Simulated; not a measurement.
# CaTl3, a composed functional: a self-consistent calculation at fixed positions

Program: an electronic-structure code (development build), plane waves with its own PAW datasets. The cell is strained, with displaced atoms. It was generated, and needn't be a real material.

## Input

Lengths are in Å, energies in eV and positions fractional. Keys for the starting density, mixing and convergence are left out.

```yaml
crystal:
  lattice:
    - [4.834999, 0.00539, 0.006457]
    - [0.00539, 4.754998, -0.001918]
    - [0.006457, -0.001918, 4.788127]
  atoms:
    - { symbol: Ca, position: [0.066518, 0.047078, 0.976511] }
    - { symbol: Tl, position: [0.032457, 0.496614, 0.468771] }
    - { symbol: Tl, position: [0.476181, 0.969549, 0.47714] }
    - { symbol: Tl, position: [0.434051, 0.519144, 0.026402] }
kpoints:
  mp_grid: { grid: [2, 2, 2], shift: [0, 0, 0] }
magnetization:
  spin_polarized: false
scf:
  occupations: { method: fermi_dirac }
hamiltonian:
  pseudopotentials: { kind: paw }
  xc:
    exchange: hjs_pbesol
    correlation: pbesol
    exx: { coeff: 0.315, omega: 0.156 }
basis:
  ecutwfc: 420
```

## Result

The hybrid ran on the mesh above. Its free energy and density were then corrected to a 4×4×4 mesh, by adding the change that a PBEsol run showed between the two meshes.

- Free energy: -35848.0018 eV per cell, -8962.0005 eV per atom (its zero depends on the PAW datasets)
- Valence electrons: 49
- k-points at the start of the run: 8
- Spin: not polarised

Electrons near each atom are the smooth valence density's integral over a sphere (radii in Å: Ca 1.40, Tl 1.40). The spheres may overlap, only waves up to 11 Å⁻¹ are summed, and the values aren't ionic charges.

| Atom | Electrons |
|---|---|
| Ca 1 | 8.45 |
| Tl 2 | 11.35 |
| Tl 3 | 11.32 |
| Tl 4 | 11.38 |

Long-wave Fourier components of the smooth valence density, as its integral over the cell times exp(-iG·r), in electrons:

| h k l | d, Å | Re | Im |
|---|---|---|---|
| 1 0 0 | 4.835 | -2.31 | -10.6 |
| 0 0 1 | 4.788 | -2.33 | -3.86 |
| 0 1 0 | 4.755 | -2.84 | 0.63 |
| 1 0 1 | 3.407 | -2.10 | -1.29 |
| 1 0 -1 | 3.398 | -0.81 | -4.48 |
| 1 1 0 | 3.394 | -3.03 | -2.95 |
| 1 -1 0 | 3.386 | -2.67 | 5.25 |
| 0 1 -1 | 3.375 | -2.41 | -4.65 |
| 0 1 1 | 3.373 | -1.23 | 0.40 |
| 1 1 1 | 2.771 | 22.4 | 1.09 |
| 1 -1 1 | 2.768 | 23.5 | 2.87 |
| 1 1 -1 | 2.767 | 20.9 | -2.18 |
| 1 -1 -1 | 2.762 | 21.6 | -1.04 |
| 2 0 0 | 2.417 | 16.4 | -0.08 |

This state isn't known to be the ground state.
